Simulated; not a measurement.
# CLi, PBE: a self-consistent calculation at fixed positions

Program: an electronic-structure code (development build), plane waves with its own PAW datasets. The cell is a known structure type with other elements put in, then strained and with its atoms displaced. It was generated, and needn't be a real material.

## Input

Lengths are in Å, energies in eV and positions fractional. Keys for the starting density, mixing and convergence are left out.

```yaml
crystal:
  lattice:
    - [1.906861, 1.104177, 1.582152]
    - [-1.893758, 1.098982, 1.569938]
    - [0.002052, -2.191339, 1.56779]
  atoms:
    - { symbol: C, position: [0.952442, 0.024921, 0.990981] }
    - { symbol: Li, position: [0.511335, 0.529648, 0.45419] }
kpoints:
  mp_grid: { grid: [7, 7, 7], shift: [0.5, 0.0, 0.5] }
magnetization:
  spin_polarized: false
scf:
  occupations: { method: fermi_dirac }
  lower_state_search: "off"
hamiltonian:
  pseudopotentials: { kind: paw }
  xc: pbe
basis:
  ecutwfc: 420
```

## Result

- Free energy: -452.4432 eV per cell, -226.2216 eV per atom (its zero depends on the PAW datasets)
- Energy extrapolated to zero smearing: -452.4335 eV per cell
- Valence electrons: 7
- k-points at the start of the run: 172
- Spin: not polarised

Electrons near each atom are the smooth valence density's integral over a sphere (radii in Å: C 1.06, Li 1.40). The spheres may overlap, only waves up to 11 Å⁻¹ are summed, and the values aren't ionic charges.

| Atom | Electrons |
|---|---|
| C 1 | 3.19 |
| Li 2 | 3.23 |

Long-wave Fourier components of the smooth valence density, as its integral over the cell times exp(-iG·r), in electrons:

| h k l | d, Å | Re | Im |
|---|---|---|---|
| 1 0 0 | 2.712 | 0.10 | 0.72 |
| 0 0 1 | 2.694 | 0.25 | -0.41 |
| 0 1 0 | 2.694 | 0.16 | 0.03 |
| 1 1 0 | 1.923 | 2.34 | -0.23 |
| 1 0 1 | 1.920 | 2.31 | 0.65 |
| 0 1 1 | 1.911 | 2.36 | 0.05 |
| 1 0 -1 | 1.903 | 2.24 | -0.28 |
| 1 -1 0 | 1.900 | 2.24 | 0.57 |
| 0 1 -1 | 1.899 | 2.17 | -0.85 |
| 1 1 1 | 1.573 | -0.82 | 0.06 |
| 1 1 -1 | 1.557 | -0.64 | 0.71 |
| 1 -1 1 | 1.554 | -0.78 | -0.28 |
| 1 -1 -1 | 1.552 | -0.85 | 0.40 |
| 2 0 0 | 1.356 | 1.32 | 0.01 |

This state isn't known to be the ground state.
